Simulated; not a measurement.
# Ir2B2Ba, r2SCAN: a self-consistent calculation at fixed positions

Program: an electronic-structure code (development build), plane waves with its own PAW datasets. The cell matches entry 7209455 of the Crystallography Open Database, at 1.039 times its volume per atom.

## Input

Lengths are in Å, energies in eV and positions fractional. Keys for the starting density, mixing and convergence are left out.

```yaml
crystal:
  lattice:
    - [0.0, 3.985768, 0.0]
    - [3.985768, 0.0, 0.0]
    - [1.992884, 1.992884, -5.777085]
  atoms:
    - { symbol: Ir, position: [0.75, 0.25, 0.5] }
    - { symbol: Ir, position: [0.25, 0.75, 0.5] }
    - { symbol: B, position: [0.375, 0.375, 0.25] }
    - { symbol: B, position: [0.625, 0.625, 0.75] }
    - { symbol: Ba, position: [0.0, 0.0, 0.0] }
kpoints:
  mp_grid: { grid: [5, 5, 3], shift: [0.5, 0.5, 0.0] }
magnetization:
  spin_polarized: false
scf:
  occupations: { method: fermi_dirac }
  lower_state_search: "off"
hamiltonian:
  pseudopotentials: { kind: paw }
  xc: r2scan
basis:
  ecutwfc: 500
```

## Result

- Free energy: -30174.1294 eV per cell, -6034.8259 eV per atom (its zero depends on the PAW datasets)
- Energy extrapolated to zero smearing: -30174.0745 eV per cell
- Valence electrons: 50
- k-points at the start of the run: 24
- Spin: not polarised

Electrons near each atom are the smooth valence density's integral over a sphere (radii in Å: Ir 1.40, B 1.15, Ba 1.40). The spheres may overlap, only waves up to 11 Å⁻¹ are summed, and the values aren't ionic charges.

| Atom | Electrons |
|---|---|
| Ir 1 | 15.84 |
| Ir 2 | 15.84 |
| B 3 | 2.38 |
| B 4 | 2.38 |
| Ba 5 | 7.41 |

Long-wave Fourier components of the smooth valence density, as its integral over the cell times exp(-iG·r), in electrons:

| h k l | d, Å | Re | Im |
|---|---|---|---|
| 0 0 1 | 5.777 | -22.0 | 0.00 |
| 0 1 0 | 3.768 | 2.33 | 0.00 |
| 0 1 1 | 3.768 | 2.33 | 0.00 |
| 1 0 0 | 3.768 | 2.33 | 0.00 |
| 1 0 1 | 3.768 | 2.33 | 0.00 |
| 0 0 2 | 2.889 | 19.7 | 0.00 |
| 1 1 1 | 2.818 | -13.3 | 0.00 |
| 1 -1 0 | 2.818 | -13.3 | 0.00 |
| 0 1 -1 | 2.770 | 4.41 | 0.00 |
| 1 0 -1 | 2.770 | 4.41 | 0.00 |
| 0 1 2 | 2.770 | 4.41 | 0.00 |
| 1 0 2 | 2.770 | 4.41 | 0.00 |
| 1 1 0 | 2.533 | 18.8 | 0.00 |
| 1 -1 1 | 2.533 | 18.8 | 0.00 |

This state isn't known to be the ground state.
